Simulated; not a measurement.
# Hf2Ni4, LDA with spin-orbit coupling: a self-consistent calculation at fixed positions

Program: an electronic-structure code (development build), plane waves with its own PAW datasets. The cell is a known structure type with other elements put in, at an estimated volume. It was generated, and needn't be a real material.

## Input

Lengths are in Å, energies in eV and positions fractional. Keys for the starting density, mixing and convergence are left out.

```yaml
crystal:
  lattice:
    - [0.0, 3.562883, 3.562883]
    - [3.562883, 0.0, 3.562883]
    - [3.562883, 3.562883, 0.0]
  atoms:
    - { symbol: Hf, position: [0.0, 0.0, 0.0] }
    - { symbol: Hf, position: [0.25, 0.25, 0.25] }
    - { symbol: Ni, position: [0.625, 0.625, 0.625] }
    - { symbol: Ni, position: [0.125, 0.625, 0.625] }
    - { symbol: Ni, position: [0.625, 0.625, 0.125] }
    - { symbol: Ni, position: [0.625, 0.125, 0.625] }
kpoints:
  mp_grid: { grid: [5, 5, 5], shift: [0.0, 0.0, 0.0] }
magnetization:
  noncollinear: true
  spin_orbit: true
scf:
  occupations: { method: fermi_dirac, width: 0.0412 }
hamiltonian:
  pseudopotentials: { kind: paw_fr }
  xc: lda
basis:
  ecutwfc: 420
```

## Result

- Free energy: -54086.0492 eV per cell, -9014.3415 eV per atom (its zero depends on the PAW datasets)
- Energy extrapolated to zero smearing: -54086.0344 eV per cell
- Valence electrons: 124
- k-points at the start of the run: 10
- Spin: spinor wavefunctions, with every site's spin moment under 0.01 μB

Electrons near each atom are the smooth valence density's integral over a sphere (radii in Å: Hf 1.40, Ni 1.38). The spheres may overlap, only waves up to 11 Å⁻¹ are summed, and the values aren't ionic charges.

| Atom | Electrons |
|---|---|
| Hf 1 | 23.88 |
| Hf 2 | 23.88 |
| Ni 3 | 17.81 |
| Ni 4 | 17.81 |
| Ni 5 | 17.81 |
| Ni 6 | 17.81 |

Long-wave Fourier components of the smooth valence density, as its integral over the cell times exp(-iG·r), in electrons:

| h k l | d, Å | Re | Im |
|---|---|---|---|
| 0 0 1 | 4.114 | -1.24 | 1.24 |
| 0 1 0 | 4.114 | -1.24 | 1.24 |
| 1 0 0 | 4.114 | -1.24 | 1.24 |
| 1 1 1 | 4.114 | -1.24 | -1.24 |
| 0 1 -1 | 2.519 | 30.4 | 0.00 |
| 1 0 -1 | 2.519 | 30.4 | 0.00 |
| 1 1 2 | 2.519 | 30.4 | 0.00 |
| 1 2 1 | 2.519 | 30.4 | 0.00 |
| 1 -1 0 | 2.519 | 30.4 | 0.00 |
| 2 1 1 | 2.519 | 30.4 | 0.00 |
| 0 1 2 | 2.148 | 28.8 | 28.8 |
| 0 2 1 | 2.148 | 28.8 | 28.8 |
| 1 0 2 | 2.148 | 28.8 | 28.8 |
| 1 1 -1 | 2.148 | 28.8 | -28.8 |

This state isn't known to be the ground state.
